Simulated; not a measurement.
# SrIn3MgLi, PBE: a self-consistent calculation at fixed positions

Program: an electronic-structure code (development build), plane waves with its own PAW datasets. The cell is a crystal's, with a point defect. It was generated, and needn't be a real material.

## Input

Lengths are in Å, energies in eV and positions fractional. Keys for the starting density, mixing and convergence are left out.

```yaml
crystal:
  lattice:
    - [0.049088, 4.882419, 0.013682]
    - [4.835383, 0.049088, 0.07341]
    - [2.343387, 2.44733, -6.271827]
  atoms:
    - { symbol: Sr, position: [0.029982, 0.045369, 0.981707] }
    - { symbol: In, position: [0.65152, 0.657536, 0.769395] }
    - { symbol: In, position: [0.416222, 0.375005, 0.226547] }
    - { symbol: In, position: [0.760475, 0.285, 0.444648] }
    - { symbol: Mg, position: [0.272368, 0.729365, 0.542988] }
    - { symbol: Li, position: [0.557431, 0.048102, 0.818286] }
kpoints:
  mp_grid: { grid: [4, 4, 3], shift: [0.5, 0.5, 0.5] }
magnetization:
  spin_polarized: false
scf:
  occupations: { method: fermi_dirac, width: 0.0134 }
  lower_state_search: "off"
hamiltonian:
  pseudopotentials: { kind: paw }
  xc: pbe
basis:
  ecutwfc: 420
```

## Result

- Free energy: -22465.0771 eV per cell, -3744.1795 eV per atom (its zero depends on the PAW datasets)
- Energy extrapolated to zero smearing: -22465.0768 eV per cell
- Valence electrons: 62
- k-points at the start of the run: 24
- Spin: not polarised

Electrons near each atom are the smooth valence density's integral over a sphere (radii in Å: Sr 1.40, In 1.40, Mg 1.40, Li 1.40). The spheres may overlap, only waves up to 11 Å⁻¹ are summed, and the values aren't ionic charges.

| Atom | Electrons |
|---|---|
| Sr 1 | 8.05 |
| In 2 | 11.68 |
| In 3 | 11.55 |
| In 4 | 11.56 |
| Mg 5 | 8.85 |
| Li 6 | 3.58 |

Long-wave Fourier components of the smooth valence density, as its integral over the cell times exp(-iG·r), in electrons:

| h k l | d, Å | Re | Im |
|---|---|---|---|
| 0 0 1 | 6.313 | -7.19 | 1.90 |
| 1 0 0 | 4.561 | -10.6 | 4.50 |
| 0 1 0 | 4.561 | -7.21 | -2.78 |
| 1 0 1 | 4.545 | -3.99 | -1.08 |
| 0 1 1 | 4.468 | -11.3 | 3.78 |
| 1 1 1 | 3.470 | 3.40 | -6.22 |
| 1 -1 0 | 3.401 | 4.14 | -0.45 |
| 0 1 -1 | 3.223 | 23.0 | -5.00 |
| 1 0 -1 | 3.196 | 9.26 | -1.71 |
| 1 0 2 | 3.179 | 4.66 | -2.33 |
| 0 0 2 | 3.156 | 0.40 | 3.44 |
| 0 1 2 | 3.127 | 16.7 | 0.49 |
| 1 1 0 | 3.074 | 16.4 | -2.95 |
| 1 -1 1 | 3.017 | 16.1 | -0.64 |

This state isn't known to be the ground state.
